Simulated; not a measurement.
# V2Li4O4, r2SCAN: a self-consistent calculation at fixed positions

Program: an electronic-structure code (development build), plane waves with its own PAW datasets. The cell is a known structure type with other elements put in, at an estimated volume. It was generated, and needn't be a real material.

## Input

Lengths are in Å, energies in eV and positions fractional. Keys for the starting density, mixing and convergence are left out.

```yaml
crystal:
  lattice:
    - [0.0, 2.80183038, 0.0]
    - [3.77375042, 0.0, 0.0]
    - [3.77375042, 2.80183038, -9.10015162]
  atoms:
    - { symbol: V, position: [0.0, 0.5, 0.0], spin: 2.0 }
    - { symbol: V, position: [0.0, 0.5, 0.5], spin: 2.0 }
    - { symbol: Li, position: [0.293, 0.793, 0.207], spin: 0.0 }
    - { symbol: Li, position: [0.293, 0.793, 0.707], spin: 0.0 }
    - { symbol: Li, position: [0.707, 0.207, 0.293], spin: 0.0 }
    - { symbol: Li, position: [0.707, 0.207, 0.793], spin: 0.0 }
    - { symbol: O, position: [0.356, 0.356, 0.144], spin: 0.0 }
    - { symbol: O, position: [0.356, 0.356, 0.644], spin: 0.0 }
    - { symbol: O, position: [0.644, 0.644, 0.356], spin: 0.0 }
    - { symbol: O, position: [0.644, 0.644, 0.856], spin: 0.0 }
kpoints:
  mp_grid: { grid: [7, 5, 2], shift: [0.5, 0.0, 0.5] }
magnetization:
  spin_polarized: true
scf:
  occupations: { method: fermi_dirac }
hamiltonian:
  pseudopotentials: { kind: paw }
  xc: r2scan
basis:
  ecutwfc: 500
```

## Result

- Free energy: -8938.4737 eV per cell, -893.8474 eV per atom (its zero depends on the PAW datasets)
- Energy extrapolated to zero smearing: -8938.4305 eV per cell
- Valence electrons: 62
- k-points at the start of the run: 35
- Spin: collinear
- Total spin moment of the cell: about 4.0 μB

Electrons near each atom are the smooth valence density's integral over a sphere (radii in Å: V 1.40, Li 1.40, O 0.95). The spheres may overlap, only waves up to 11 Å⁻¹ are summed, and the values aren't ionic charges. The spin moments are the program's own, from other spheres that don't overlap.

| Atom | Electrons | Spin moment, μB |
|---|---|---|
| V 1 | 13.05 | 1.38 |
| V 2 | 13.05 | 1.38 |
| Li 3 | 3.86 | 0.00 |
| Li 4 | 3.86 | 0.00 |
| Li 5 | 3.86 | 0.00 |
| Li 6 | 3.86 | 0.00 |
| O 7 | 5.84 | 0.01 |
| O 8 | 5.84 | 0.01 |
| O 9 | 5.84 | 0.01 |
| O 10 | 5.84 | 0.01 |

Long-wave Fourier components of the smooth valence density, as its integral over the cell times exp(-iG·r), in electrons:

| h k l | d, Å | Re | Im |
|---|---|---|---|
| 0 0 2 | 4.550 | 7.83 | 0.00 |
| 0 1 0 | 3.486 | -28.1 | 0.00 |
| 0 1 2 | 3.486 | -28.1 | 0.00 |
| 1 0 0 | 2.678 | 3.06 | 0.00 |
| 1 0 2 | 2.678 | 3.06 | 0.00 |
| 0 1 4 | 2.364 | -4.73 | 0.00 |
| 0 1 -2 | 2.364 | -4.72 | 0.00 |
| 0 0 4 | 2.275 | 3.85 | 0.00 |
| 1 1 2 | 2.250 | -5.29 | 0.00 |
| 1 -1 0 | 2.250 | -5.29 | 0.00 |
| 1 0 4 | 2.058 | 28.2 | 0.00 |
| 1 0 -2 | 2.058 | 28.2 | 0.00 |
| 1 1 0 | 2.017 | -9.37 | 0.00 |
| 1 1 4 | 2.017 | -9.33 | 0.00 |

This state isn't known to be the ground state.
